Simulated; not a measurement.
# Zr2C5Al4, a composed functional: a self-consistent calculation at fixed positions

Program: an electronic-structure code (development build), plane waves with its own PAW datasets. The cell is a crystal's, with a point defect. It was generated, and needn't be a real material.

## Input

Lengths are in Å, energies in eV and positions fractional. Keys for the starting density, mixing and convergence are left out.

```yaml
crystal:
  lattice:
    - [3.36901, -0.010327, -0.027915]
    - [-1.693448, 2.900127, 0.031191]
    - [-1.802191, 1.051924, 13.799371]
  atoms:
    - { symbol: Zr, position: [0.61411, 0.410155, 0.885313] }
    - { symbol: C, position: [0.164617, 0.859062, 0.5214] }
    - { symbol: Al, position: [0.355157, 0.661581, 0.050734] }
    - { symbol: C, position: [0.016531, 0.995952, 0.000758] }
    - { symbol: C, position: [0.23336, 0.773219, 0.799191] }
    - { symbol: Al, position: [0.049063, 0.915775, 0.212176] }
    - { symbol: Zr, position: [0.857185, 0.095545, 0.681835] }
    - { symbol: C, position: [0.526866, 0.494456, 0.599797] }
    - { symbol: Al, position: [0.399371, 0.607032, 0.196895] }
    - { symbol: Al, position: [0.519941, 0.584585, 0.35764] }
    - { symbol: C, position: [0.137089, 0.851251, 0.375492] }
kpoints:
  mp_grid: { grid: [6, 6, 2], shift: [0.0, 0.5, 0.5] }
magnetization:
  spin_polarized: false
scf:
  occupations: { method: fermi_dirac }
  lower_state_search: "off"
hamiltonian:
  pseudopotentials: { kind: paw }
  xc:
    exchange: { pbe: { weight: 1.0, kappa: 0.855, mu: 0.1642 } }
    correlation: pbe
total_charge: -2
basis:
  ecutwfc: 420
```

## Result

- Free energy: -11617.7667 eV per cell, -1056.1606 eV per atom (its zero depends on the PAW datasets)
- Energy extrapolated to zero smearing: -11617.7044 eV per cell
- Valence electrons: 58
- k-points at the start of the run: 36
- Spin: not polarised

Electrons near each atom are the smooth valence density's integral over a sphere (radii in Å: Zr 1.40, C 1.06, Al 1.40). The spheres may overlap, only waves up to 11 Å⁻¹ are summed, and the values aren't ionic charges.

| Atom | Electrons |
|---|---|
| Zr 1 | 10.46 |
| C 2 | 3.24 |
| Al 3 | 3.14 |
| C 4 | 3.92 |
| C 5 | 3.84 |
| Al 6 | 3.51 |
| Zr 7 | 10.43 |
| C 8 | 3.68 |
| Al 9 | 3.99 |
| Al 10 | 3.32 |
| C 11 | 4.00 |

Long-wave Fourier components of the smooth valence density, as its integral over the cell times exp(-iG·r), in electrons:

| h k l | d, Å | Re | Im |
|---|---|---|---|
| 0 0 1 | 13.777 | 1.67 | 13.4 |
| 0 0 2 | 6.889 | -2.72 | 2.15 |
| 0 0 3 | 4.593 | 4.28 | 4.81 |
| 0 0 4 | 3.444 | -6.58 | 3.63 |
| 1 -1 -1 | 2.916 | 3.39 | -2.71 |
| 1 0 0 | 2.895 | 1.54 | 1.63 |
| 0 1 0 | 2.885 | 2.39 | 0.86 |
| 1 -1 0 | 2.882 | 3.82 | -4.62 |
| 1 0 -1 | 2.879 | 3.31 | 3.43 |
| 0 1 1 | 2.871 | 1.12 | -3.00 |
| 1 -1 -2 | 2.824 | -7.87 | -3.78 |
| 1 0 1 | 2.790 | -8.30 | 1.00 |
| 0 1 -1 | 2.779 | -7.87 | -2.27 |
| 0 0 5 | 2.756 | -1.91 | -2.53 |

This state isn't known to be the ground state.
